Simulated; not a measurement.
# CsI6Bi, a composed functional: a self-consistent calculation at fixed positions

Program: an electronic-structure code (development build), plane waves with its own PAW datasets. The cell is a known structure type with other elements put in, at an estimated volume. It was generated, and needn't be a real material.

## Input

Lengths are in Å, energies in eV and positions fractional. Keys for the starting density, mixing and convergence are left out.

```yaml
crystal:
  lattice:
    - [5.308662, 3.064952, 3.692633]
    - [-5.308662, 3.064952, 3.692633]
    - [0.0, -6.129918, 3.692633]
  atoms:
    - { symbol: Cs, position: [0.5, 0.5, 0.5] }
    - { symbol: I, position: [0.716, 0.789, 0.103] }
    - { symbol: I, position: [0.103, 0.716, 0.789] }
    - { symbol: I, position: [0.789, 0.103, 0.716] }
    - { symbol: I, position: [0.284, 0.211, 0.897] }
    - { symbol: I, position: [0.897, 0.284, 0.211] }
    - { symbol: I, position: [0.211, 0.897, 0.284] }
    - { symbol: Bi, position: [0.0, 0.0, 0.0] }
kpoints:
  mp_grid: { grid: [3, 3, 3], shift: [0.0, 0.0, 0.0] }
magnetization:
  spin_polarized: false
scf:
  occupations: { method: methfessel_paxton, width: 0.1124 }
  lower_state_search: "off"
hamiltonian:
  pseudopotentials: { kind: paw }
  xc: { exchange: r2scan, correlation: pbe }
basis:
  ecutwfc: 500
```

## Result

- Free energy: -63261.1346 eV per cell, -7907.6418 eV per atom (its zero depends on the PAW datasets)
- Energy extrapolated to zero smearing: -63261.1346 eV per cell
- Valence electrons: 126
- k-points at the start of the run: 6
- Spin: not polarised

Electrons near each atom are the smooth valence density's integral over a sphere (radii in Å: Cs 1.40, I 1.40, Bi 1.40). The spheres may overlap, only waves up to 11 Å⁻¹ are summed, and the values aren't ionic charges.

| Atom | Electrons |
|---|---|
| Cs 1 | 6.67 |
| I 2 | 15.20 |
| I 3 | 15.20 |
| I 4 | 15.20 |
| I 5 | 15.20 |
| I 6 | 15.20 |
| I 7 | 15.20 |
| Bi 8 | 13.17 |

Long-wave Fourier components of the smooth valence density, as its integral over the cell times exp(-iG·r), in electrons:

| h k l | d, Å | Re | Im |
|---|---|---|---|
| 0 0 1 | 7.075 | 31.3 | 0.00 |
| 0 1 0 | 7.075 | 31.3 | 0.00 |
| 1 0 0 | 7.075 | 31.3 | 0.00 |
| 0 1 -1 | 5.309 | 10.3 | 0.00 |
| 1 0 -1 | 5.309 | 10.3 | 0.00 |
| 1 -1 0 | 5.309 | 10.3 | 0.00 |
| 0 1 1 | 4.745 | 21.7 | 0.00 |
| 1 1 0 | 4.745 | 21.7 | 0.00 |
| 1 0 1 | 4.745 | 21.7 | 0.00 |
| 1 1 -1 | 4.246 | 21.0 | 0.00 |
| 1 -1 1 | 4.246 | 21.0 | 0.00 |
| 1 -1 -1 | 4.246 | 21.0 | 0.00 |
| 1 1 1 | 3.693 | -50.0 | 0.00 |
| 0 0 2 | 3.538 | -21.9 | 0.00 |

This state isn't known to be the ground state.
